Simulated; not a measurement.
# Rh2La2In4, PBE: a self-consistent calculation at fixed positions

Program: an electronic-structure code (development build), plane waves with its own PAW datasets. The cell is disordered. It was generated, and needn't be a real material.

## Input

Lengths are in Å, energies in eV and positions fractional. Keys for the starting density, mixing and convergence are left out.

```yaml
crystal:
  lattice:
    - [4.975276, 0.19474, -0.270738]
    - [0.958036, 6.122447, -0.257764]
    - [-1.363851, 0.478591, 6.916646]
  atoms:
    - { symbol: Rh, position: [0.81611, 0.874051, 0.282803] }
    - { symbol: Rh, position: [0.350373, 0.962879, 0.431051] }
    - { symbol: La, position: [0.672315, 0.070571, 0.849541] }
    - { symbol: La, position: [0.755767, 0.39291, 0.461657] }
    - { symbol: In, position: [0.229454, 0.196411, 0.096536] }
    - { symbol: In, position: [0.454809, 0.548585, 0.032843] }
    - { symbol: In, position: [0.895581, 0.555521, 0.885471] }
    - { symbol: In, position: [0.160631, 0.784509, 0.696772] }
kpoints:
  mp_grid: { grid: [4, 3, 3], shift: [0.0, 0.5, 0.5] }
magnetization:
  spin_polarized: false
scf:
  occupations: { method: fermi_dirac }
  lower_state_search: "off"
hamiltonian:
  pseudopotentials: { kind: paw }
  xc: pbe
basis:
  ecutwfc: 420
```

## Result

- Free energy: -47696.5674 eV per cell, -5962.0709 eV per atom (its zero depends on the PAW datasets)
- Energy extrapolated to zero smearing: -47696.4543 eV per cell
- Valence electrons: 108
- k-points at the start of the run: 19
- Spin: not polarised

Electrons near each atom are the smooth valence density's integral over a sphere (radii in Å: Rh 1.40, La 1.40, In 1.40). The spheres may overlap, only waves up to 11 Å⁻¹ are summed, and the values aren't ionic charges.

| Atom | Electrons |
|---|---|
| Rh 1 | 15.96 |
| Rh 2 | 16.10 |
| La 3 | 8.31 |
| La 4 | 8.15 |
| In 5 | 11.64 |
| In 6 | 11.70 |
| In 7 | 11.78 |
| In 8 | 11.64 |

Long-wave Fourier components of the smooth valence density, as its integral over the cell times exp(-iG·r), in electrons:

| h k l | d, Å | Re | Im |
|---|---|---|---|
| 0 0 1 | 6.847 | 5.00 | -7.14 |
| 0 1 0 | 6.077 | 11.4 | 13.1 |
| 1 0 0 | 4.739 | -0.63 | -0.71 |
| 0 1 1 | 4.652 | -24.0 | -21.1 |
| 0 1 -1 | 4.445 | -15.9 | 4.97 |
| 1 0 -1 | 4.444 | -2.14 | -5.71 |
| 1 1 0 | 4.163 | -5.80 | -2.86 |
| 1 1 -1 | 3.892 | -2.63 | -1.37 |
| 1 0 1 | 3.512 | 2.76 | 7.49 |
| 0 0 2 | 3.423 | 4.71 | 12.6 |
| 1 -1 0 | 3.420 | -0.27 | -14.3 |
| 1 -1 -1 | 3.345 | 10.7 | 34.7 |
| 1 1 1 | 3.296 | -5.72 | 17.5 |
| 1 0 -2 | 3.172 | 3.31 | -12.2 |

This state isn't known to be the ground state.
